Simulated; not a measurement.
# YGe2Pd2, PBE: a self-consistent calculation at fixed positions

Program: an electronic-structure code (development build), plane waves with its own PAW datasets. The cell is a known structure type with other elements put in, then strained and with its atoms displaced. It was generated, and needn't be a real material.

## Input

Lengths are in Å, energies in eV and positions fractional. Keys for the starting density, mixing and convergence are left out.

```yaml
crystal:
  lattice:
    - [-0.033064, 4.448588, 0.008948]
    - [4.178074, -0.033064, -0.050043]
    - [2.134752, 2.196632, -5.119363]
  atoms:
    - { symbol: "Y", position: [0.024931, 0.966696, 0.982349] }
    - { symbol: Ge, position: [0.408294, 0.372356, 0.275759] }
    - { symbol: Ge, position: [0.627466, 0.520911, 0.774909] }
    - { symbol: Pd, position: [0.696007, 0.206598, 0.533956] }
    - { symbol: Pd, position: [0.280475, 0.749933, 0.48116] }
kpoints:
  mp_grid: { grid: [5, 5, 4], shift: [0.5, 0.0, 0.5] }
magnetization:
  spin_polarized: false
scf:
  occupations: { method: fermi_dirac }
  lower_state_search: "off"
hamiltonian:
  pseudopotentials: { kind: paw }
  xc: pbe
basis:
  ecutwfc: 420
```

## Result

- Free energy: -26387.2108 eV per cell, -5277.4422 eV per atom (its zero depends on the PAW datasets)
- Energy extrapolated to zero smearing: -26387.1738 eV per cell
- Valence electrons: 75
- k-points at the start of the run: 50
- Spin: not polarised

Electrons near each atom are the smooth valence density's integral over a sphere (radii in Å: Y 1.40, Ge 1.40, Pd 1.40). The spheres may overlap, only waves up to 11 Å⁻¹ are summed, and the values aren't ionic charges.

| Atom | Electrons |
|---|---|
| Y 1 | 8.77 |
| Ge 2 | 13.46 |
| Ge 3 | 13.27 |
| Pd 4 | 17.61 |
| Pd 5 | 17.49 |

Long-wave Fourier components of the smooth valence density, as its integral over the cell times exp(-iG·r), in electrons:

| h k l | d, Å | Re | Im |
|---|---|---|---|
| 0 0 1 | 5.098 | -22.2 | 2.35 |
| 1 0 0 | 4.083 | -17.7 | 0.29 |
| 1 0 1 | 4.071 | -3.93 | 3.56 |
| 0 1 1 | 3.898 | -2.48 | 0.46 |
| 0 1 0 | 3.833 | -8.27 | -4.53 |
| 1 -1 0 | 3.068 | -1.35 | -8.74 |
| 1 1 1 | 3.022 | 0.30 | -1.74 |
| 1 0 -1 | 2.706 | 24.8 | 0.41 |
| 1 0 2 | 2.695 | 18.7 | -5.56 |
| 0 1 2 | 2.668 | 16.0 | 1.99 |
| 1 -1 -1 | 2.653 | 20.1 | -1.16 |
| 1 1 2 | 2.616 | 17.4 | 4.25 |
| 0 1 -1 | 2.606 | 5.30 | 3.10 |
| 1 -1 1 | 2.605 | 27.8 | -5.50 |

This state isn't known to be the ground state.
